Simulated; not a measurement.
# C4Au4, r2SCAN0: a self-consistent calculation at fixed positions

Program: an electronic-structure code (development build), plane waves with its own PAW datasets. The cell is a known structure type with other elements put in, at an estimated volume. It was generated, and needn't be a real material.

## Input

Lengths are in Å, energies in eV and positions fractional. Keys for the starting density, mixing and convergence are left out.

```yaml
crystal:
  lattice:
    - [5.789393, 0.0, 0.0]
    - [0.0, 3.011121, 0.0]
    - [-0.313433, 0.0, 5.713496]
  atoms:
    - { symbol: C, position: [0.318, 0.25, 0.9211] }
    - { symbol: C, position: [0.682, 0.75, 0.0789] }
    - { symbol: Au, position: [0.4737, 0.25, 0.3092] }
    - { symbol: Au, position: [0.5263, 0.75, 0.6908] }
    - { symbol: Au, position: [0.0076, 0.25, 0.1871] }
    - { symbol: Au, position: [0.9924, 0.75, 0.8129] }
    - { symbol: C, position: [0.8215, 0.25, 0.5492] }
    - { symbol: C, position: [0.1785, 0.75, 0.4508] }
kpoints:
  mp_grid: { grid: [2, 5, 2], shift: [0, 0, 0] }
magnetization:
  spin_polarized: false
scf:
  occupations: { method: fermi_dirac }
hamiltonian:
  pseudopotentials: { kind: paw }
  xc: r2scan0
basis:
  ecutwfc: 500
```

## Result

The hybrid ran on the mesh above. Its free energy and density were then corrected to a 3×6×3 mesh, by adding the change that an r2SCAN run showed between the two meshes.

- Free energy: -53627.1281 eV per cell, -6703.3910 eV per atom (its zero depends on the PAW datasets)
- Valence electrons: 92
- k-points at the start of the run: 12
- Spin: not polarised

Electrons near each atom are the smooth valence density's integral over a sphere (radii in Å: C 1.06, Au 1.40). The spheres may overlap, only waves up to 11 Å⁻¹ are summed, and the values aren't ionic charges.

| Atom | Electrons |
|---|---|
| C 1 | 3.31 |
| C 2 | 3.31 |
| Au 3 | 18.08 |
| Au 4 | 18.08 |
| Au 5 | 18.11 |
| Au 6 | 18.11 |
| C 7 | 3.35 |
| C 8 | 3.35 |

Long-wave Fourier components of the smooth valence density, as its integral over the cell times exp(-iG·r), in electrons:

| h k l | d, Å | Re | Im |
|---|---|---|---|
| 1 0 0 | 5.781 | 0.54 | 0.00 |
| 0 0 1 | 5.713 | 0.21 | 0.00 |
| 1 0 -1 | 4.180 | 21.8 | 0.00 |
| 1 0 1 | 3.957 | 11.9 | 0.00 |
| 2 0 0 | 2.890 | 38.5 | 0.00 |
| 0 0 2 | 2.857 | -26.5 | 0.00 |
| 1 1 0 | 2.671 | -4.49 | 0.00 |
| 1 -1 0 | 2.671 | 4.49 | 0.00 |
| 0 1 1 | 2.664 | -35.7 | 0.00 |
| 0 1 -1 | 2.664 | 35.7 | 0.00 |
| 2 0 -1 | 2.638 | -1.31 | 0.00 |
| 1 0 -2 | 2.619 | -5.26 | 0.00 |
| 2 0 1 | 2.524 | 2.96 | 0.00 |
| 1 0 2 | 2.507 | 6.77 | 0.00 |

This state isn't known to be the ground state.
